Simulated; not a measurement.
# Li8B4Si4, r2SCAN: a self-consistent calculation at fixed positions

Program: an electronic-structure code (development build), plane waves with its own PAW datasets. The cell is a known structure type with other elements put in, at an estimated volume. It was generated, and needn't be a real material.

## Input

Lengths are in Å, energies in eV and positions fractional. Keys for the starting density, mixing and convergence are left out.

```yaml
crystal:
  lattice:
    - [4.003344, 0.0, 0.0]
    - [-2.001672, 3.466998, 0.0]
    - [0.0, 0.0, 15.504358]
  atoms:
    - { symbol: Li, position: [0.3333, 0.6667, 0.042] }
    - { symbol: Li, position: [0.6667, 0.3333, 0.958] }
    - { symbol: B, position: [0.0, 0.0, 0.385] }
    - { symbol: B, position: [0.0, 0.0, 0.615] }
    - { symbol: Li, position: [0.3333, 0.6667, 0.542] }
    - { symbol: Li, position: [0.6667, 0.3333, 0.458] }
    - { symbol: B, position: [0.0, 0.0, 0.135] }
    - { symbol: B, position: [0.0, 0.0, 0.865] }
    - { symbol: Si, position: [0.3333, 0.6667, 0.875] }
    - { symbol: Si, position: [0.6667, 0.3333, 0.125] }
    - { symbol: Li, position: [0.3333, 0.6667, 0.708] }
    - { symbol: Li, position: [0.6667, 0.3333, 0.292] }
    - { symbol: Li, position: [0.3333, 0.6667, 0.208] }
    - { symbol: Li, position: [0.6667, 0.3333, 0.792] }
    - { symbol: Si, position: [0.3333, 0.6667, 0.375] }
    - { symbol: Si, position: [0.6667, 0.3333, 0.625] }
kpoints:
  mp_grid: { grid: [5, 5, 2], shift: [0.0, 0.0, 0.5] }
magnetization:
  spin_polarized: false
scf:
  occupations: { method: gaussian, width: 0.0788 }
  lower_state_search: "off"
hamiltonian:
  pseudopotentials: { kind: paw }
  xc: r2scan
basis:
  ecutwfc: 500
```

## Result

- Free energy: -4819.1381 eV per cell, -301.1961 eV per atom (its zero depends on the PAW datasets)
- Energy extrapolated to zero smearing: -4819.1224 eV per cell
- Valence electrons: 52
- k-points at the start of the run: 15
- Spin: not polarised

Electrons near each atom are the smooth valence density's integral over a sphere (radii in Å: Li 1.40, B 1.15, Si 1.40). The spheres may overlap, only waves up to 11 Å⁻¹ are summed, and the values aren't ionic charges.

| Atom | Electrons |
|---|---|
| Li 1 | 2.86 |
| Li 2 | 2.86 |
| B 3 | 2.39 |
| B 4 | 2.39 |
| Li 5 | 2.91 |
| Li 6 | 2.91 |
| B 7 | 2.40 |
| B 8 | 2.40 |
| Si 9 | 3.36 |
| Si 10 | 3.36 |
| Li 11 | 2.85 |
| Li 12 | 2.85 |
| Li 13 | 2.92 |
| Li 14 | 2.92 |
| Si 15 | 3.37 |
| Si 16 | 3.37 |

Long-wave Fourier components of the smooth valence density, as its integral over the cell times exp(-iG·r), in electrons:

| h k l | d, Å | Re | Im |
|---|---|---|---|
| 0 0 1 | 15.504 | -0.52 | 0.00 |
| 0 0 3 | 5.168 | -1.24 | 0.00 |
| 0 0 4 | 3.876 | -6.07 | 0.00 |
| 0 1 0 | 3.467 | -4.47 | 0.00 |
| 1 0 0 | 3.467 | -4.47 | 0.00 |
| 1 -1 0 | 3.467 | -4.48 | 0.00 |
| 0 1 1 | 3.383 | -0.24 | 0.00 |
| 0 1 -1 | 3.383 | -0.31 | 0.00 |
| 1 0 1 | 3.383 | -0.31 | 0.00 |
| 1 0 -1 | 3.383 | -0.24 | 0.00 |
| 1 -1 1 | 3.383 | -0.24 | 0.00 |
| 1 -1 -1 | 3.383 | -0.31 | 0.00 |
| 0 1 2 | 3.165 | 2.30 | 0.00 |
| 0 1 -2 | 3.165 | -2.30 | 0.00 |

This state isn't known to be the ground state.
